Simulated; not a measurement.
# CH4, r2SCAN: a self-consistent calculation at fixed positions

Program: an electronic-structure code (development build), plane waves with its own PAW datasets. The system is an isolated atom, molecule or cluster in a periodic box.

## Input

Lengths are in Å, energies in eV and positions fractional. Keys for the starting density, mixing and convergence are left out.

```yaml
crystal:
  lattice:
    - [9.156567, 0.0, 0.0]
    - [0.0, 9.282748, 0.0]
    - [0.0, 0.0, 8.956864]
  atoms:
    - { symbol: C, position: [0.494484697, 0.505923645, 0.501384004] }
    - { symbol: H, position: [0.587248191, 0.51103729, 0.555116394] }
    - { symbol: H, position: [0.503511958, 0.59285874, 0.421954532] }
    - { symbol: H, position: [0.451072727, 0.40714126, 0.448023078] }
    - { symbol: H, position: [0.412751809, 0.537203356, 0.578045468] }
kpoints:
  mp_grid: { grid: [1, 1, 1], shift: [0.0, 0.0, 0.0] }
magnetization:
  spin_polarized: false
scf:
  occupations: { method: fermi_dirac }
  lower_state_search: "off"
hamiltonian:
  pseudopotentials: { kind: paw }
  xc: r2scan
basis:
  ecutwfc: 500
```

## Result

- Free energy: -316.2619 eV per cell, -63.2524 eV per atom (its zero depends on the PAW datasets)
- Energy extrapolated to zero smearing: -316.2619 eV per cell
- Valence electrons: 8
- k-points at the start of the run: 1
- Spin: not polarised

Electrons near each atom are the smooth valence density's integral over a sphere (radii in Å: C 1.06, H 0.66). The spheres may overlap, only waves up to 11 Å⁻¹ are summed, and the values aren't ionic charges.

| Atom | Electrons |
|---|---|
| C 1 | 4.77 |
| H 2 | 1.03 |
| H 3 | 0.89 |
| H 4 | 0.85 |
| H 5 | 0.92 |

Long-wave Fourier components of the smooth valence density, as its integral over the cell times exp(-iG·r), in electrons:

| h k l | d, Å | Re | Im |
|---|---|---|---|
| 0 1 0 | 9.283 | -7.27 | 0.42 |
| 1 0 0 | 9.157 | -7.29 | -0.39 |
| 0 0 1 | 8.957 | -7.26 | 0.05 |
| 1 1 0 | 6.519 | 6.58 | -0.06 |
| 1 -1 0 | 6.519 | 6.68 | 0.71 |
| 0 1 1 | 6.446 | 6.58 | -0.48 |
| 0 1 -1 | 6.446 | 6.65 | -0.21 |
| 1 0 1 | 6.403 | 6.62 | 0.37 |
| 1 0 -1 | 6.403 | 6.63 | 0.30 |
| 1 1 1 | 5.271 | -5.97 | 0.17 |
| 1 1 -1 | 5.271 | -6.00 | -0.09 |
| 1 -1 1 | 5.271 | -6.11 | -0.62 |
| 1 -1 -1 | 5.271 | -6.08 | -0.57 |
| 0 2 0 | 4.641 | 5.49 | -0.71 |

This state isn't known to be the ground state.
